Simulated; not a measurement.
# Pt6F4Mg, PBE: a self-consistent calculation at fixed positions

Program: an electronic-structure code (development build), plane waves with its own PAW datasets. The cell is a known structure type with other elements put in, at an estimated volume. It was generated, and needn't be a real material.

## Input

Lengths are in Å, energies in eV and positions fractional. Keys for the starting density, mixing and convergence are left out.

```yaml
crystal:
  lattice:
    - [3.389975, 5.871606, 0.0]
    - [-3.389975, 5.871606, 0.0]
    - [0.0, 0.0, 3.394315]
  atoms:
    - { symbol: Pt, position: [0.1925, 0.615, 0.5] }
    - { symbol: Pt, position: [0.615, 0.1925, 0.5] }
    - { symbol: Pt, position: [0.1925, 0.1925, 0.5] }
    - { symbol: Pt, position: [0.5344, 0.9312, 0.0] }
    - { symbol: Pt, position: [0.9312, 0.5344, 0.0] }
    - { symbol: Pt, position: [0.5344, 0.5344, 0.0] }
    - { symbol: F, position: [0.3333, 0.3334, 0.0] }
    - { symbol: Mg, position: [0.0, 0.0, 0.0] }
    - { symbol: F, position: [0.814, 0.372, 0.5] }
    - { symbol: F, position: [0.372, 0.814, 0.5] }
    - { symbol: F, position: [0.814, 0.814, 0.5] }
kpoints:
  mp_grid: { grid: [3, 3, 5], shift: [0.0, 0.0, 0.0] }
magnetization:
  spin_polarized: false
scf:
  occupations: { method: gaussian, width: 0.1718 }
  lower_state_search: "off"
hamiltonian:
  pseudopotentials: { kind: paw }
  xc: pbe
total_charge: -2
basis:
  ecutwfc: 420
```

## Result

- Free energy: -80243.2297 eV per cell, -7294.8391 eV per atom (its zero depends on the PAW datasets)
- Energy extrapolated to zero smearing: -80243.1427 eV per cell
- Valence electrons: 148
- k-points at the start of the run: 12
- Spin: not polarised

Electrons near each atom are the smooth valence density's integral over a sphere (radii in Å: Pt 1.40, F 0.96, Mg 1.40). The spheres may overlap, only waves up to 11 Å⁻¹ are summed, and the values aren't ionic charges.

| Atom | Electrons |
|---|---|
| Pt 1 | 17.27 |
| Pt 2 | 17.27 |
| Pt 3 | 17.27 |
| Pt 4 | 17.24 |
| Pt 5 | 17.24 |
| Pt 6 | 17.24 |
| F 7 | 6.83 |
| Mg 8 | 9.09 |
| F 9 | 6.78 |
| F 10 | 6.78 |
| F 11 | 6.78 |

Long-wave Fourier components of the smooth valence density, as its integral over the cell times exp(-iG·r), in electrons:

| h k l | d, Å | Re | Im |
|---|---|---|---|
| 0 1 0 | 5.872 | -10.8 | -4.04 |
| 1 1 0 | 5.872 | -10.8 | 4.04 |
| 1 0 0 | 5.872 | -10.8 | -4.04 |
| 0 0 1 | 3.394 | -3.82 | 0.00 |
| 1 2 0 | 3.390 | -8.24 | 0.00 |
| 1 -1 0 | 3.390 | -8.24 | 0.00 |
| 2 1 0 | 3.390 | -8.24 | 0.00 |
| 0 1 1 | 2.939 | -6.89 | 11.4 |
| 0 1 -1 | 2.939 | -6.89 | 11.4 |
| 1 0 1 | 2.939 | -6.88 | 11.4 |
| 1 0 -1 | 2.939 | -6.88 | 11.4 |
| 1 1 1 | 2.939 | -6.88 | -11.4 |
| 1 1 -1 | 2.939 | -6.88 | -11.4 |
| 0 2 0 | 2.936 | 8.39 | -8.12 |

This state isn't known to be the ground state.
